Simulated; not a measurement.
# Th2As2, PBE: a self-consistent calculation at fixed positions

Program: an electronic-structure code (development build), plane waves with its own PAW datasets. The cell is disordered. It was generated, and needn't be a real material.

## Input

Lengths are in Å, energies in eV and positions fractional. Keys for the starting density, mixing and convergence are left out.

```yaml
crystal:
  lattice:
    - [4.979341, -0.37103, 0.228781]
    - [-0.602756, 4.43383, -0.568903]
    - [0.182102, -0.443284, 5.240224]
  atoms:
    - { symbol: Th, position: [0.899759, 0.159698, 0.313153] }
    - { symbol: Th, position: [0.333179, 0.823604, 0.586953] }
    - { symbol: As, position: [0.458795, 0.307637, 0.06035] }
    - { symbol: As, position: [0.144999, 0.646815, 0.053348] }
kpoints:
  mp_grid: { grid: [4, 4, 4], shift: [0.5, 0.0, 0.0] }
magnetization:
  spin_polarized: false
scf:
  occupations: { method: fermi_dirac }
  lower_state_search: "off"
hamiltonian:
  pseudopotentials: { kind: paw }
  xc: pbe
basis:
  ecutwfc: 420
```

## Result

- Free energy: -36179.6299 eV per cell, -9044.9075 eV per atom (its zero depends on the PAW datasets)
- Energy extrapolated to zero smearing: -36179.5541 eV per cell
- Valence electrons: 54
- k-points at the start of the run: 32
- Spin: not polarised

Electrons near each atom are the smooth valence density's integral over a sphere (radii in Å: Th 1.40, As 1.40). The spheres may overlap, only waves up to 11 Å⁻¹ are summed, and the values aren't ionic charges.

| Atom | Electrons |
|---|---|
| Th 1 | 8.67 |
| Th 2 | 8.65 |
| As 3 | 14.17 |
| As 4 | 14.41 |

Long-wave Fourier components of the smooth valence density, as its integral over the cell times exp(-iG·r), in electrons:

| h k l | d, Å | Re | Im |
|---|---|---|---|
| 0 0 1 | 5.136 | 14.4 | -12.2 |
| 1 0 0 | 4.880 | -2.08 | -15.4 |
| 0 1 0 | 4.319 | -5.15 | -1.31 |
| 0 1 -1 | 3.689 | -5.63 | -6.06 |
| 1 0 1 | 3.617 | -1.75 | -11.9 |
| 1 -1 0 | 3.610 | -10.3 | -3.80 |
| 1 0 -1 | 3.464 | -3.86 | -4.96 |
| 1 -1 1 | 3.276 | 0.32 | -11.0 |
| 0 1 1 | 3.022 | -17.0 | -0.58 |
| 1 1 0 | 2.956 | 8.99 | 15.2 |
| 1 -1 -1 | 2.711 | -1.02 | -8.20 |
| 1 1 -1 | 2.694 | -5.84 | 22.4 |
| 0 0 2 | 2.568 | 12.8 | -12.0 |
| 1 1 1 | 2.447 | 7.16 | 15.2 |

This state isn't known to be the ground state.
